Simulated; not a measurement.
# CaNa2Ge2, r2SCAN: a self-consistent calculation at fixed positions

Program: an electronic-structure code (development build), plane waves with its own PAW datasets. The cell is a known structure type with other elements put in, at an estimated volume. It was generated, and needn't be a real material.

## Input

Lengths are in Å, energies in eV and positions fractional. Keys for the starting density, mixing and convergence are left out.

```yaml
crystal:
  lattice:
    - [0.0, 4.545363, 0.0]
    - [4.545363, 0.0, 0.0]
    - [2.272681, 2.272681, -5.248201]
  atoms:
    - { symbol: Ca, position: [0.0, 0.0, 0.0] }
    - { symbol: Na, position: [0.75, 0.25, 0.5] }
    - { symbol: Na, position: [0.25, 0.75, 0.5] }
    - { symbol: Ge, position: [0.379, 0.379, 0.242] }
    - { symbol: Ge, position: [0.621, 0.621, 0.758] }
kpoints:
  mp_grid: { grid: [4, 4, 4], shift: [0.0, 0.0, 0.5] }
magnetization:
  spin_polarized: false
scf:
  occupations: { method: cold, width: 0.0467 }
  lower_state_search: "off"
hamiltonian:
  pseudopotentials: { kind: paw }
  xc: r2scan
basis:
  ecutwfc: 500
```

## Result

- Free energy: -13404.5308 eV per cell, -2680.9062 eV per atom (its zero depends on the PAW datasets)
- Energy extrapolated to zero smearing: -13404.5299 eV per cell
- Valence electrons: 56
- k-points at the start of the run: 11
- Spin: not polarised

Electrons near each atom are the smooth valence density's integral over a sphere (radii in Å: Ca 1.40, Na 1.40, Ge 1.40). The spheres may overlap, only waves up to 11 Å⁻¹ are summed, and the values aren't ionic charges.

| Atom | Electrons |
|---|---|
| Ca 1 | 8.26 |
| Na 2 | 8.63 |
| Na 3 | 8.63 |
| Ge 4 | 12.97 |
| Ge 5 | 12.97 |

Long-wave Fourier components of the smooth valence density, as its integral over the cell times exp(-iG·r), in electrons:

| h k l | d, Å | Re | Im |
|---|---|---|---|
| 0 0 1 | 5.248 | -6.80 | 0.00 |
| 0 1 0 | 4.171 | -9.58 | 0.00 |
| 0 1 1 | 4.171 | -9.58 | 0.00 |
| 1 0 0 | 4.171 | -9.58 | 0.00 |
| 1 0 1 | 4.171 | -9.58 | 0.00 |
| 1 -1 0 | 3.214 | 12.2 | 0.00 |
| 1 1 1 | 3.214 | 12.2 | 0.00 |
| 0 1 2 | 2.772 | 17.3 | 0.00 |
| 0 1 -1 | 2.772 | 17.3 | 0.00 |
| 1 0 2 | 2.772 | 17.3 | 0.00 |
| 1 0 -1 | 2.772 | 17.3 | 0.00 |
| 1 1 2 | 2.741 | 18.8 | 0.00 |
| 1 -1 1 | 2.741 | 18.8 | 0.00 |
| 1 -1 -1 | 2.741 | 18.8 | 0.00 |

This state isn't known to be the ground state.
